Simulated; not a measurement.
# Si4Y2Co5, r2SCAN: a self-consistent calculation at fixed positions

Program: an electronic-structure code (development build), plane waves with its own PAW datasets. The cell is a crystal's, with a point defect. It was generated, and needn't be a real material.

## Input

Lengths are in Å, energies in eV and positions fractional. Keys for the starting density, mixing and convergence are left out.

```yaml
crystal:
  lattice:
    - [5.438373, -0.022877, -0.015491]
    - [-2.748349, 4.842281, 3.432245]
    - [2.729648, -4.831595, 3.401422]
  atoms:
    - { symbol: Si, position: [0.331452, 0.833602, 0.130214] }
    - { symbol: Si, position: [0.321488, 0.311385, 0.656493] }
    - { symbol: Si, position: [0.672252, 0.723221, 0.385723] }
    - { symbol: Si, position: [0.632974, 0.116149, 0.81014] }
    - { symbol: "Y", position: [0.014037, 0.016473, 0.952292] }
    - { symbol: "Y", position: [0.951616, 0.502282, 0.501247] }
    - { symbol: Co, position: [0.537751, 0.258202, 0.255024] }
    - { symbol: Co, position: [0.432906, 0.720412, 0.757718] }
    - { symbol: Co, position: [0.440815, 0.964623, 0.477705] }
    - { symbol: Co, position: [0.032251, 0.535387, 0.027623] }
    - { symbol: Co, position: [0.015057, 0.005589, 0.493392] }
kpoints:
  mp_grid: { grid: [4, 3, 3], shift: [0.5, 0.5, 0.0] }
magnetization:
  spin_polarized: false
scf:
  occupations: { method: fermi_dirac }
  lower_state_search: "off"
hamiltonian:
  pseudopotentials: { kind: paw }
  xc: r2scan
basis:
  ecutwfc: 500
```

## Result

- Free energy: -35935.1415 eV per cell, -3266.8310 eV per atom (its zero depends on the PAW datasets)
- Energy extrapolated to zero smearing: -35935.0280 eV per cell
- Valence electrons: 123
- k-points at the start of the run: 18
- Spin: not polarised

Electrons near each atom are the smooth valence density's integral over a sphere (radii in Å: Si 1.40, Y 1.40, Co 1.39). The spheres may overlap, only waves up to 11 Å⁻¹ are summed, and the values aren't ionic charges.

| Atom | Electrons |
|---|---|
| Si 1 | 4.27 |
| Si 2 | 3.85 |
| Si 3 | 3.94 |
| Si 4 | 3.51 |
| Y 5 | 8.84 |
| Y 6 | 8.79 |
| Co 7 | 16.81 |
| Co 8 | 17.37 |
| Co 9 | 17.25 |
| Co 10 | 17.01 |
| Co 11 | 17.33 |

Long-wave Fourier components of the smooth valence density, as its integral over the cell times exp(-iG·r), in electrons:

| h k l | d, Å | Re | Im |
|---|---|---|---|
| 0 1 0 | 5.585 | 13.7 | 6.04 |
| 0 0 1 | 5.569 | -16.4 | -1.90 |
| 0 1 -1 | 4.825 | -4.57 | 0.63 |
| 1 -1 1 | 4.755 | -35.3 | 11.8 |
| 1 0 0 | 4.721 | -2.51 | -11.3 |
| 1 -1 0 | 4.267 | -20.3 | -4.83 |
| 1 0 1 | 4.244 | 21.1 | 0.66 |
| 0 1 1 | 3.417 | -48.1 | 1.10 |
| 1 -2 1 | 3.210 | 9.53 | 2.02 |
| 1 -1 2 | 3.194 | -6.81 | 0.69 |
| 1 0 -1 | 3.183 | 3.85 | -0.88 |
| 1 1 0 | 3.179 | 0.57 | -4.12 |
| 0 2 -1 | 2.914 | -18.8 | -9.54 |
| 0 1 -2 | 2.907 | 14.5 | -5.84 |

This state isn't known to be the ground state.
